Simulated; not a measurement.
# Al12Zr4, PBE: a self-consistent calculation at fixed positions

Program: an electronic-structure code (development build), plane waves with its own PAW datasets. The cell is strained, with displaced atoms. It was generated, and needn't be a real material.

## Input

Lengths are in Å, energies in eV and positions fractional. Keys for the starting density, mixing and convergence are left out.

```yaml
crystal:
  lattice:
    - [-0.014512, 7.852279, -0.111751]
    - [3.782963, -0.007256, 0.130231]
    - [1.614202, -1.846175, -8.624323]
  atoms:
    - { symbol: Al, position: [0.262799, 0.003304, 0.004772] }
    - { symbol: Al, position: [0.742298, 0.015793, 0.994375] }
    - { symbol: Al, position: [0.995885, 0.512883, 0.976407] }
    - { symbol: Al, position: [0.515187, 0.541028, 0.999354] }
    - { symbol: Al, position: [0.66283, 0.235242, 0.493822] }
    - { symbol: Al, position: [0.127179, 0.271969, 0.527224] }
    - { symbol: Al, position: [0.861006, 0.787391, 0.50557] }
    - { symbol: Al, position: [0.378066, 0.75616, 0.488882] }
    - { symbol: Al, position: [0.316797, 0.346829, 0.249461] }
    - { symbol: Al, position: [0.800732, 0.372811, 0.255006] }
    - { symbol: Al, position: [0.202326, 0.644915, 0.748512] }
    - { symbol: Al, position: [0.695492, 0.617786, 0.738172] }
    - { symbol: Zr, position: [0.941456, 0.131525, 0.770729] }
    - { symbol: Zr, position: [0.435449, 0.122354, 0.741759] }
    - { symbol: Zr, position: [0.562159, 0.917222, 0.235542] }
    - { symbol: Zr, position: [0.06647, 0.90833, 0.24502] }
kpoints:
  mp_grid: { grid: [3, 5, 2], shift: [0.0, 0.5, 0.5] }
magnetization:
  spin_polarized: false
scf:
  occupations: { method: fermi_dirac }
  lower_state_search: "off"
hamiltonian:
  pseudopotentials: { kind: paw }
  xc: pbe
basis:
  ecutwfc: 420
```

## Result

- Free energy: -23189.4834 eV per cell, -1449.3427 eV per atom (its zero depends on the PAW datasets)
- Energy extrapolated to zero smearing: -23189.4096 eV per cell
- Valence electrons: 84
- k-points at the start of the run: 15
- Spin: not polarised

Electrons near each atom are the smooth valence density's integral over a sphere (radii in Å: Al 1.40, Zr 1.40). The spheres may overlap, only waves up to 11 Å⁻¹ are summed, and the values aren't ionic charges.

| Atom | Electrons |
|---|---|
| Al 1 | 2.34 |
| Al 2 | 2.38 |
| Al 3 | 2.42 |
| Al 4 | 2.41 |
| Al 5 | 2.46 |
| Al 6 | 2.27 |
| Al 7 | 2.43 |
| Al 8 | 2.24 |
| Al 9 | 2.41 |
| Al 10 | 2.42 |
| Al 11 | 2.44 |
| Al 12 | 2.42 |
| Zr 13 | 10.48 |
| Zr 14 | 10.35 |
| Zr 15 | 10.48 |
| Zr 16 | 10.21 |

Long-wave Fourier components of the smooth valence density, as its integral over the cell times exp(-iG·r), in electrons:

| h k l | d, Å | Re | Im |
|---|---|---|---|
| 0 0 1 | 8.700 | 1.90 | 0.57 |
| 1 0 0 | 7.704 | -0.35 | 0.21 |
| 1 0 -1 | 6.419 | 0.45 | -0.58 |
| 1 0 1 | 5.281 | 0.91 | 1.43 |
| 0 0 2 | 4.350 | -27.6 | -0.74 |
| 1 0 -2 | 4.148 | 1.20 | -2.50 |
| 2 0 0 | 3.852 | 17.3 | -0.16 |
| 2 0 -1 | 3.806 | 20.5 | -0.85 |
| 0 1 0 | 3.743 | 20.8 | -2.84 |
| 0 1 1 | 3.641 | 16.1 | -2.33 |
| 1 0 2 | 3.508 | -0.78 | 4.04 |
| 1 1 0 | 3.400 | -0.27 | -0.73 |
| 1 -1 -1 | 3.367 | 0.67 | 0.78 |
| 1 -1 0 | 3.334 | -0.87 | 0.05 |

This state isn't known to be the ground state.
